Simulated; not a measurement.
# SbYNi, a composed functional: a self-consistent calculation at fixed positions

Program: an electronic-structure code (development build), plane waves with its own PAW datasets. The cell is a crystal's, with a point defect. It was generated, and needn't be a real material.

## Input

Lengths are in Å, energies in eV and positions fractional. Keys for the starting density, mixing and convergence are left out.

```yaml
crystal:
  lattice:
    - [0.009437, 3.143435, 3.17569]
    - [3.118129, -0.029343, 3.214471]
    - [3.124306, 3.188393, -0.035521]
  atoms:
    - { symbol: Sb, position: [0.516131, 0.501482, 0.478884] }
    - { symbol: "Y", position: [0.008673, 0.992076, 0.001009] }
    - { symbol: Ni, position: [0.255951, 0.234305, 0.248525] }
kpoints:
  mp_grid: { grid: [5, 5, 5], shift: [0.0, 0.5, 0.0] }
magnetization:
  spin_polarized: false
scf:
  occupations: { method: gaussian, width: 0.018 }
  lower_state_search: "off"
hamiltonian:
  pseudopotentials: { kind: paw }
  xc: { exchange: r2scan, correlation: pbe }
basis:
  ecutwfc: 500
```

## Result

- Free energy: -16205.5805 eV per cell, -5401.8602 eV per atom (its zero depends on the PAW datasets)
- Energy extrapolated to zero smearing: -16205.5805 eV per cell
- Valence electrons: 44
- k-points at the start of the run: 63
- Spin: not polarised

Electrons near each atom are the smooth valence density's integral over a sphere (radii in Å: Sb 1.40, Y 1.40, Ni 1.38). The spheres may overlap, only waves up to 11 Å⁻¹ are summed, and the values aren't ionic charges.

| Atom | Electrons |
|---|---|
| Sb 1 | 13.27 |
| Y 2 | 8.97 |
| Ni 3 | 17.80 |

Long-wave Fourier components of the smooth valence density, as the integral over the cell of the density times exp(-iG·r), in electrons:

| h k l | d, Å | Re | Im |
|---|---|---|---|
| 0 0 1 | 3.692 | -3.68 | -16.4 |
| 0 1 0 | 3.682 | -2.44 | -14.5 |
| 1 1 1 | 3.639 | -4.96 | 14.5 |
| 1 0 0 | 3.624 | -4.41 | -14.2 |
| 1 1 0 | 3.212 | 0.91 | -1.93 |
| 1 0 1 | 3.180 | 0.85 | 0.35 |
| 0 1 1 | 3.116 | 0.70 | -0.14 |
| 0 1 -1 | 2.287 | 21.9 | 0.29 |
| 1 2 1 | 2.238 | 21.4 | 2.16 |
| 1 0 -1 | 2.236 | 21.3 | -2.23 |
| 2 1 1 | 2.234 | 21.5 | -0.37 |
| 1 1 2 | 2.231 | 21.4 | 1.87 |
| 1 -1 0 | 2.220 | 21.2 | -2.51 |
| 1 1 -1 | 1.942 | -2.21 | -8.79 |

This state isn't known to be the ground state. Spin polarisation was switched off, and a magnetic state may lie much lower.
